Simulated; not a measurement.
# Pd4Sb4, r2SCAN: a self-consistent calculation at fixed positions

Program: an electronic-structure code (development build), plane waves with its own PAW datasets. The cell is a known structure type with other elements put in, at an estimated volume. It was generated, and needn't be a real material.

## Input

Lengths are in Å, energies in eV and positions fractional. Keys for the starting density, mixing and convergence are left out.

```yaml
crystal:
  lattice:
    - [5.333272, 0.0, 0.0]
    - [0.0, 5.333272, 0.0]
    - [0.0, 0.0, 5.333272]
  atoms:
    - { symbol: Pd, position: [0.14, 0.14, 0.14] }
    - { symbol: Pd, position: [0.36, 0.86, 0.64] }
    - { symbol: Pd, position: [0.64, 0.36, 0.86] }
    - { symbol: Pd, position: [0.86, 0.64, 0.36] }
    - { symbol: Sb, position: [0.84, 0.84, 0.84] }
    - { symbol: Sb, position: [0.66, 0.16, 0.34] }
    - { symbol: Sb, position: [0.34, 0.66, 0.16] }
    - { symbol: Sb, position: [0.16, 0.34, 0.66] }
kpoints:
  mp_grid: { grid: [4, 4, 4], shift: [0.5, 0.5, 0.5] }
magnetization:
  spin_polarized: false
scf:
  occupations: { method: cold, width: 0.0324 }
  lower_state_search: "off"
hamiltonian:
  pseudopotentials: { kind: paw }
  xc: r2scan
basis:
  ecutwfc: 500
```

## Result

- Free energy: -53940.5931 eV per cell, -6742.5741 eV per atom (its zero depends on the PAW datasets)
- Energy extrapolated to zero smearing: -53940.5923 eV per cell
- Valence electrons: 132
- k-points at the start of the run: 4
- Spin: not polarised

Electrons near each atom are the smooth valence density's integral over a sphere (radii in Å: Pd 1.40, Sb 1.40). The spheres may overlap, only waves up to 11 Å⁻¹ are summed, and the values aren't ionic charges.

| Atom | Electrons |
|---|---|
| Pd 1 | 17.34 |
| Pd 2 | 17.34 |
| Pd 3 | 17.34 |
| Pd 4 | 17.34 |
| Sb 5 | 13.14 |
| Sb 6 | 13.14 |
| Sb 7 | 13.14 |
| Sb 8 | 13.14 |

Long-wave Fourier components of the smooth valence density, as its integral over the cell times exp(-iG·r), in electrons:

| h k l | d, Å | Re | Im |
|---|---|---|---|
| 0 1 1 | 3.771 | 0.00 | -7.79 |
| 0 1 -1 | 3.771 | 0.00 | -7.79 |
| 1 0 1 | 3.771 | 0.00 | -7.79 |
| 1 0 -1 | 3.771 | 0.00 | 7.79 |
| 1 1 0 | 3.771 | 0.00 | -7.79 |
| 1 -1 0 | 3.771 | 0.00 | -7.79 |
| 1 1 1 | 3.079 | 17.9 | 0.07 |
| 1 1 -1 | 3.079 | 17.9 | -0.07 |
| 1 -1 1 | 3.079 | 17.9 | -0.07 |
| 1 -1 -1 | 3.079 | 17.9 | 0.07 |
| 0 0 2 | 2.667 | -21.4 | 0.00 |
| 0 2 0 | 2.667 | -21.4 | 0.00 |
| 2 0 0 | 2.667 | -21.4 | 0.00 |
| 0 1 2 | 2.385 | 0.00 | -9.62 |

This state isn't known to be the ground state.
